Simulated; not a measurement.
# S2Cl2Nd2, PBE: a self-consistent calculation at fixed positions

Program: an electronic-structure code (development build), plane waves with its own PAW datasets. The cell is a known structure type with other elements put in, at an estimated volume. It was generated, and needn't be a real material.

## Input

Lengths are in Å, energies in eV and positions fractional. Keys for the starting density, mixing and convergence are left out.

```yaml
crystal:
  lattice:
    - [4.25697806, 0.0, 0.0]
    - [0.0, 4.25697806, 0.0]
    - [0.0, 0.0, 7.47427152]
  atoms:
    - { symbol: S, position: [0.25, 0.25, 0.6486] }
    - { symbol: S, position: [0.75, 0.75, 0.3514] }
    - { symbol: Cl, position: [0.75, 0.25, 0.0] }
    - { symbol: Cl, position: [0.25, 0.75, 0.0] }
    - { symbol: Nd, position: [0.25, 0.25, 0.23007] }
    - { symbol: Nd, position: [0.75, 0.75, 0.76993] }
kpoints:
  mp_grid: { grid: [4, 4, 3], shift: [0.5, 0.5, 0.5] }
magnetization:
  spin_polarized: false
scf:
  occupations: { method: fermi_dirac }
  lower_state_search: "off"
hamiltonian:
  pseudopotentials: { kind: paw }
  xc: pbe
basis:
  ecutwfc: 420
```

## Result

- Free energy: -18632.9433 eV per cell, -3105.4905 eV per atom (its zero depends on the PAW datasets)
- Energy extrapolated to zero smearing: -18632.3240 eV per cell
- Valence electrons: 54
- k-points at the start of the run: 6
- Spin: not polarised

Electrons near each atom are the smooth valence density's integral over a sphere (radii in Å: S 1.32, Cl 1.28, Nd 1.40). The spheres may overlap, only waves up to 11 Å⁻¹ are summed, and the values aren't ionic charges.

| Atom | Electrons |
|---|---|
| S 1 | 5.22 |
| S 2 | 5.22 |
| Cl 3 | 6.40 |
| Cl 4 | 6.40 |
| Nd 5 | 11.46 |
| Nd 6 | 11.46 |

Long-wave Fourier components of the smooth valence density, as its integral over the cell times exp(-iG·r), in electrons:

| h k l | d, Å | Re | Im |
|---|---|---|---|
| 0 0 1 | 7.474 | 9.09 | 0.00 |
| 0 0 2 | 3.737 | -9.05 | 0.00 |
| 0 1 1 | 3.699 | -10.4 | 0.00 |
| 0 1 -1 | 3.699 | 10.4 | 0.00 |
| 1 0 1 | 3.699 | -10.4 | 0.00 |
| 1 0 -1 | 3.699 | 10.4 | 0.00 |
| 1 1 0 | 3.010 | -11.4 | 0.00 |
| 1 -1 0 | 3.010 | 11.4 | 0.00 |
| 0 1 2 | 2.808 | -7.52 | 0.00 |
| 0 1 -2 | 2.808 | 7.52 | 0.00 |
| 1 0 2 | 2.808 | -7.52 | 0.00 |
| 1 0 -2 | 2.808 | 7.52 | 0.00 |
| 1 1 1 | 2.792 | 7.56 | 0.00 |
| 1 1 -1 | 2.792 | 7.56 | 0.00 |

This state isn't known to be the ground state.
